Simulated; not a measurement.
# LaBi2O4IMg, a composed functional: a self-consistent calculation at fixed positions

Program: an electronic-structure code (development build), plane waves with its own PAW datasets. The cell is a crystal's, with a point defect. It was generated, and needn't be a real material.

## Input

Lengths are in Å, energies in eV and positions fractional. Keys for the starting density, mixing and convergence are left out.

```yaml
crystal:
  lattice:
    - [4.191582, 0.043209, 0.018718]
    - [0.043209, 4.262669, 0.040575]
    - [0.045175, 0.097924, 10.157306]
  atoms:
    - { symbol: La, position: [0.982527, 0.005974, 0.992898] }
    - { symbol: Bi, position: [0.538378, 0.47699, 0.718159] }
    - { symbol: Bi, position: [0.492435, 0.458277, 0.25493] }
    - { symbol: O, position: [0.484168, 0.031647, 0.860673] }
    - { symbol: O, position: [0.981867, 0.54204, 0.903863] }
    - { symbol: O, position: [0.439423, 0.013412, 0.123878] }
    - { symbol: O, position: [0.022167, 0.544661, 0.138372] }
    - { symbol: I, position: [0.977762, 0.007802, 0.470748] }
    - { symbol: Mg, position: [0.800942, 0.526913, 0.459156] }
kpoints:
  mp_grid: { grid: [3, 3, 1], shift: [0, 0, 0] }
magnetization:
  spin_polarized: false
scf:
  occupations: { method: fermi_dirac, width: 0.0132 }
hamiltonian:
  pseudopotentials: { kind: paw }
  xc: { exchange: pbe, correlation: pbe, exx: { coeff: 0.315 } }
basis:
  ecutwfc: 420
```

## Result

The hybrid ran on the mesh above. Its free energy and density were then corrected to a 4×4×2 mesh, by adding the change that a PBE run showed between the two meshes.

- Free energy: -42755.2185 eV per cell, -4750.5798 eV per atom (its zero depends on the PAW datasets)
- Valence electrons: 92
- k-points at the start of the run: 5
- Spin: not polarised

Electrons near each atom are the smooth valence density's integral over a sphere (radii in Å: La 1.40, Bi 1.40, O 0.95, I 1.40, Mg 1.40). The spheres may overlap, only waves up to 11 Å⁻¹ are summed, and the values aren't ionic charges.

| Atom | Electrons |
|---|---|
| La 1 | 8.28 |
| Bi 2 | 12.52 |
| Bi 3 | 12.65 |
| O 4 | 5.55 |
| O 5 | 5.61 |
| O 6 | 5.58 |
| O 7 | 5.55 |
| I 8 | 15.40 |
| Mg 9 | 9.89 |

Long-wave Fourier components of the smooth valence density, as its integral over the cell times exp(-iG·r), in electrons:

| h k l | d, Å | Re | Im |
|---|---|---|---|
| 0 0 1 | 10.156 | -1.55 | -5.89 |
| 0 0 2 | 5.078 | 5.79 | 5.76 |
| 0 1 0 | 4.261 | -9.10 | -2.31 |
| 1 0 0 | 4.191 | 1.49 | 9.48 |
| 0 1 1 | 3.956 | 3.20 | 1.57 |
| 0 1 -1 | 3.903 | 3.44 | -0.58 |
| 1 0 1 | 3.886 | -7.74 | -14.0 |
| 1 0 -1 | 3.862 | -3.03 | -6.75 |
| 0 0 3 | 3.385 | -17.2 | -7.65 |
| 0 1 2 | 3.295 | 22.8 | 7.61 |
| 1 0 2 | 3.246 | 28.4 | 14.5 |
| 0 1 -2 | 3.234 | 22.5 | 0.49 |
| 1 0 -2 | 3.219 | 39.4 | -0.52 |
| 1 1 0 | 3.019 | 8.73 | -1.74 |

This state isn't known to be the ground state.
